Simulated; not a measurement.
# Si2S2U2, r2SCAN: a self-consistent calculation at fixed positions

Program: an electronic-structure code (development build), plane waves with its own PAW datasets. The cell is a known structure type with other elements put in, at an estimated volume. It was generated, and needn't be a real material.

## Input

Lengths are in Å, energies in eV and positions fractional. Keys for the starting density, mixing and convergence are left out.

```yaml
crystal:
  lattice:
    - [3.795358, 0.0, 0.0]
    - [0.0, 3.795358, 0.0]
    - [0.0, 0.0, 8.270876]
  atoms:
    - { symbol: Si, position: [0.0, 0.5, 0.632] }
    - { symbol: Si, position: [0.5, 0.0, 0.368] }
    - { symbol: S, position: [0.0, 0.0, 0.0] }
    - { symbol: S, position: [0.5, 0.5, 0.0] }
    - { symbol: U, position: [0.0, 0.5, 0.2888] }
    - { symbol: U, position: [0.5, 0.0, 0.7112] }
kpoints:
  mp_grid: { grid: [5, 5, 2], shift: [0.5, 0.5, 0.0] }
magnetization:
  spin_polarized: false
scf:
  occupations: { method: fermi_dirac }
  lower_state_search: standard
hamiltonian:
  pseudopotentials: { kind: paw }
  xc: r2scan
basis:
  ecutwfc: 500
```

## Result

- Free energy: -31288.7706 eV per cell, -5214.7951 eV per atom (its zero depends on the PAW datasets)
- Energy extrapolated to zero smearing: -31288.6029 eV per cell
- Valence electrons: 48
- k-points at the start of the run: 12
- Spin: not polarised

Electrons near each atom are the smooth valence density's integral over a sphere (radii in Å: Si 1.40, S 1.32, U 1.40). The spheres may overlap, only waves up to 11 Å⁻¹ are summed, and the values aren't ionic charges.

| Atom | Electrons |
|---|---|
| Si 1 | 3.61 |
| Si 2 | 3.61 |
| S 3 | 5.22 |
| S 4 | 5.22 |
| U 5 | 10.92 |
| U 6 | 10.92 |

Long-wave Fourier components of the smooth valence density, as the integral over the cell of the density times exp(-iG·r), in electrons:

| h k l | d, Å | Re | Im |
|---|---|---|---|
| 0 0 1 | 8.271 | 0.16 | 0.00 |
| 0 0 2 | 4.135 | -7.19 | 0.00 |
| 0 1 1 | 3.450 | 0.00 | 10.5 |
| 0 1 -1 | 3.450 | 0.00 | -10.5 |
| 1 0 1 | 3.450 | 0.00 | -10.5 |
| 1 0 -1 | 3.450 | 0.00 | 10.5 |
| 0 1 2 | 2.796 | 0.00 | -2.71 |
| 0 1 -2 | 2.796 | 0.00 | 2.71 |
| 1 0 2 | 2.796 | 0.00 | 2.71 |
| 1 0 -2 | 2.796 | 0.00 | -2.71 |
| 0 0 3 | 2.757 | 12.1 | 0.00 |
| 1 1 0 | 2.684 | -5.91 | 0.00 |
| 1 -1 0 | 2.684 | -5.91 | 0.00 |
| 1 1 1 | 2.553 | 6.33 | 0.00 |

This state isn't known to be the ground state.
